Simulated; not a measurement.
# O3PrBe, PBEsol: a self-consistent calculation at fixed positions

Program: an electronic-structure code (development build), plane waves with its own PAW datasets. The cell is a known structure type with other elements put in, at an estimated volume. It was generated, and needn't be a real material.

## Input

Lengths are in Å, energies in eV and positions fractional. Keys for the starting density, mixing and convergence are left out.

```yaml
crystal:
  lattice:
    - [3.774299, 0.0, 0.0]
    - [0.0, 3.774299, 0.0]
    - [0.0, 0.0, 3.774299]
  atoms:
    - { symbol: O, position: [0.5, 0.5, 0.0] }
    - { symbol: O, position: [0.0, 0.5, 0.5] }
    - { symbol: O, position: [0.5, 0.0, 0.5] }
    - { symbol: Pr, position: [0.0, 0.0, 0.0] }
    - { symbol: Be, position: [0.5, 0.5, 0.5] }
kpoints:
  mp_grid: { grid: [5, 5, 5], shift: [0.5, 0.5, 0.5] }
magnetization:
  spin_polarized: false
scf:
  occupations: { method: fermi_dirac, width: 0.0641 }
  lower_state_search: "off"
hamiltonian:
  pseudopotentials: { kind: paw }
  xc: pbesol
basis:
  ecutwfc: 420
```

## Result

- Free energy: -8619.3030 eV per cell, -1723.8606 eV per atom (its zero depends on the PAW datasets)
- Energy extrapolated to zero smearing: -8619.2080 eV per cell
- Valence electrons: 33
- k-points at the start of the run: 10
- Spin: not polarised

Electrons near each atom are the smooth valence density's integral over a sphere (radii in Å: O 0.95, Pr 1.40, Be 1.31). The spheres may overlap, only waves up to 11 Å⁻¹ are summed, and the values aren't ionic charges.

| Atom | Electrons |
|---|---|
| O 1 | 5.60 |
| O 2 | 5.60 |
| O 3 | 5.60 |
| Pr 4 | 10.18 |
| Be 5 | 2.80 |

Long-wave Fourier components of the smooth valence density, as its integral over the cell times exp(-iG·r), in electrons:

| h k l | d, Å | Re | Im |
|---|---|---|---|
| 0 0 1 | 3.774 | 1.38 | 0.00 |
| 0 1 0 | 3.774 | 1.38 | 0.00 |
| 1 0 0 | 3.774 | 1.38 | 0.00 |
| 0 1 1 | 2.669 | 0.80 | 0.00 |
| 0 1 -1 | 2.669 | 0.80 | 0.00 |
| 1 0 1 | 2.669 | 0.80 | 0.00 |
| 1 0 -1 | 2.669 | 0.80 | 0.00 |
| 1 1 0 | 2.669 | 0.80 | 0.00 |
| 1 -1 0 | 2.669 | 0.80 | 0.00 |
| 1 1 1 | 2.179 | 12.9 | 0.00 |
| 1 1 -1 | 2.179 | 12.9 | 0.00 |
| 1 -1 1 | 2.179 | 12.9 | 0.00 |
| 1 -1 -1 | 2.179 | 12.9 | 0.00 |
| 0 0 2 | 1.887 | 10.1 | 0.00 |

This state isn't known to be the ground state.
